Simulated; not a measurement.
# Cu2Si2Lu2, a composed functional: a self-consistent calculation at fixed positions

Program: an electronic-structure code (development build), plane waves with its own PAW datasets. The cell is a known structure type with other elements put in, at an estimated volume. It was generated, and needn't be a real material.

## Input

Lengths are in Å, energies in eV and positions fractional. Keys for the starting density, mixing and convergence are left out.

```yaml
crystal:
  lattice:
    - [4.098165, 0.0, 0.0]
    - [-2.049082, 3.549118, 0.0]
    - [0.0, 0.0, 7.509874]
  atoms:
    - { symbol: Cu, position: [0.3333, 0.6667, 0.25] }
    - { symbol: Cu, position: [0.6666, 0.3333, 0.75] }
    - { symbol: Si, position: [0.3333, 0.6667, 0.75] }
    - { symbol: Si, position: [0.6666, 0.3333, 0.25] }
    - { symbol: Lu, position: [0.0, 0.0, 0.0] }
    - { symbol: Lu, position: [0.0, 0.0, 0.5] }
kpoints:
  mp_grid: { grid: [3, 3, 2], shift: [0, 0, 0] }
magnetization:
  spin_polarized: false
scf:
  occupations: { method: gaussian, width: 0.012 }
hamiltonian:
  pseudopotentials: { kind: paw }
  xc:
    exchange: hjs_pbesol
    correlation: pbesol
    exx: { coeff: 0.343, omega: 0.207 }
basis:
  ecutwfc: 420
```

## Result

The hybrid ran on the mesh above. Its free energy and density were then corrected to a 5×5×3 mesh, by adding the change that a PBEsol run showed between the two meshes.

- Free energy: -43772.1932 eV per cell, -7295.3655 eV per atom (its zero depends on the PAW datasets)
- Valence electrons: 96
- k-points at the start of the run: 8
- Spin: not polarised

Electrons near each atom are the smooth valence density's integral over a sphere (radii in Å: Cu 1.40, Si 1.40, Lu 1.40). The spheres may overlap, only waves up to 11 Å⁻¹ are summed, and the values aren't ionic charges.

| Atom | Electrons |
|---|---|
| Cu 1 | 18.86 |
| Cu 2 | 18.86 |
| Si 3 | 3.54 |
| Si 4 | 3.54 |
| Lu 5 | 22.77 |
| Lu 6 | 22.77 |

Long-wave Fourier components of the smooth valence density, as its integral over the cell times exp(-iG·r), in electrons:

| h k l | d, Å | Re | Im |
|---|---|---|---|
| 0 0 2 | 3.755 | 2.81 | 0.00 |
| 0 1 0 | 3.549 | 20.1 | 0.00 |
| 1 0 0 | 3.549 | 20.1 | -0.01 |
| 1 -1 0 | 3.549 | 20.1 | -0.01 |
| 0 1 1 | 3.209 | 23.8 | 0.00 |
| 0 1 -1 | 3.209 | -23.8 | 0.00 |
| 1 0 1 | 3.209 | -23.8 | -0.01 |
| 1 0 -1 | 3.209 | 23.8 | 0.01 |
| 1 -1 1 | 3.209 | 23.8 | 0.01 |
| 1 -1 -1 | 3.209 | -23.8 | -0.01 |
| 0 1 2 | 2.579 | 45.3 | 0.00 |
| 0 1 -2 | 2.579 | 45.3 | 0.00 |
| 1 0 2 | 2.579 | 45.3 | 0.00 |
| 1 0 -2 | 2.579 | 45.3 | 0.00 |

This state isn't known to be the ground state.
